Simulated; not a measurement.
# Sb4Se4I4, a composed functional: a self-consistent calculation at fixed positions

Program: an electronic-structure code (development build), plane waves with its own PAW datasets. The cell matches entry 1008204 of the Crystallography Open Database, at 0.973 times its volume per atom.

## Input

Lengths are in Å, energies in eV and positions fractional. Keys for the starting density, mixing and convergence are left out.

```yaml
crystal:
  lattice:
    - [8.62002055, 0.0, 0.0]
    - [0.0, 4.09000055, 0.0]
    - [0.0, 0.0, 10.31865417]
  atoms:
    - { symbol: Sb, position: [0.1183, 0.25, 0.1285] }
    - { symbol: Sb, position: [0.3817, 0.75, 0.6285] }
    - { symbol: Sb, position: [0.6183, 0.25, 0.3715] }
    - { symbol: Sb, position: [0.8817, 0.75, 0.8715] }
    - { symbol: Se, position: [0.8346, 0.25, 0.0482] }
    - { symbol: Se, position: [0.6654, 0.75, 0.5482] }
    - { symbol: Se, position: [0.3346, 0.25, 0.4518] }
    - { symbol: Se, position: [0.1654, 0.75, 0.9518] }
    - { symbol: I, position: [0.5156, 0.25, 0.8265] }
    - { symbol: I, position: [0.9844, 0.75, 0.3265] }
    - { symbol: I, position: [0.0156, 0.25, 0.6735] }
    - { symbol: I, position: [0.4844, 0.75, 0.1735] }
kpoints:
  mp_grid: { grid: [2, 5, 2], shift: [0.0, 0.0, 0.5] }
magnetization:
  spin_polarized: false
scf:
  occupations: { method: fermi_dirac, width: 0.0687 }
  lower_state_search: "off"
hamiltonian:
  pseudopotentials: { kind: paw }
  xc: { exchange: rpbe, correlation: lyp }
basis:
  ecutwfc: 420
```

## Result

- Free energy: -77930.6578 eV per cell, -6494.2215 eV per atom (its zero depends on the PAW datasets)
- Energy extrapolated to zero smearing: -77930.6578 eV per cell
- Valence electrons: 192
- k-points at the start of the run: 6
- Spin: not polarised

Electrons near each atom are the smooth valence density's integral over a sphere (radii in Å: Sb 1.40, Se 1.40, I 1.40). The spheres may overlap, only waves up to 11 Å⁻¹ are summed, and the values aren't ionic charges.

| Atom | Electrons |
|---|---|
| Sb 1 | 12.96 |
| Sb 2 | 12.96 |
| Sb 3 | 12.96 |
| Sb 4 | 12.96 |
| Se 5 | 15.05 |
| Se 6 | 15.05 |
| Se 7 | 15.05 |
| Se 8 | 15.05 |
| I 9 | 15.13 |
| I 10 | 15.13 |
| I 11 | 15.13 |
| I 12 | 15.13 |

Long-wave Fourier components of the smooth valence density, as its integral over the cell times exp(-iG·r), in electrons:

| h k l | d, Å | Re | Im |
|---|---|---|---|
| 1 0 1 | 6.615 | 27.0 | 0.00 |
| 1 0 -1 | 6.615 | 27.0 | 0.00 |
| 0 0 2 | 5.159 | 11.2 | 0.00 |
| 1 0 2 | 4.427 | -8.72 | 0.00 |
| 1 0 -2 | 4.427 | 8.72 | 0.00 |
| 2 0 0 | 4.310 | 29.1 | 0.00 |
| 2 0 1 | 3.977 | -8.98 | 0.00 |
| 2 0 -1 | 3.977 | 8.98 | 0.00 |
| 0 1 1 | 3.802 | -1.99 | 0.00 |
| 0 1 -1 | 3.802 | 1.99 | 0.00 |
| 1 1 1 | 3.479 | 22.7 | 0.00 |
| 1 1 -1 | 3.479 | 22.7 | 0.00 |
| 1 -1 1 | 3.479 | -22.7 | 0.00 |
| 1 -1 -1 | 3.479 | -22.7 | 0.00 |

This state isn't known to be the ground state.
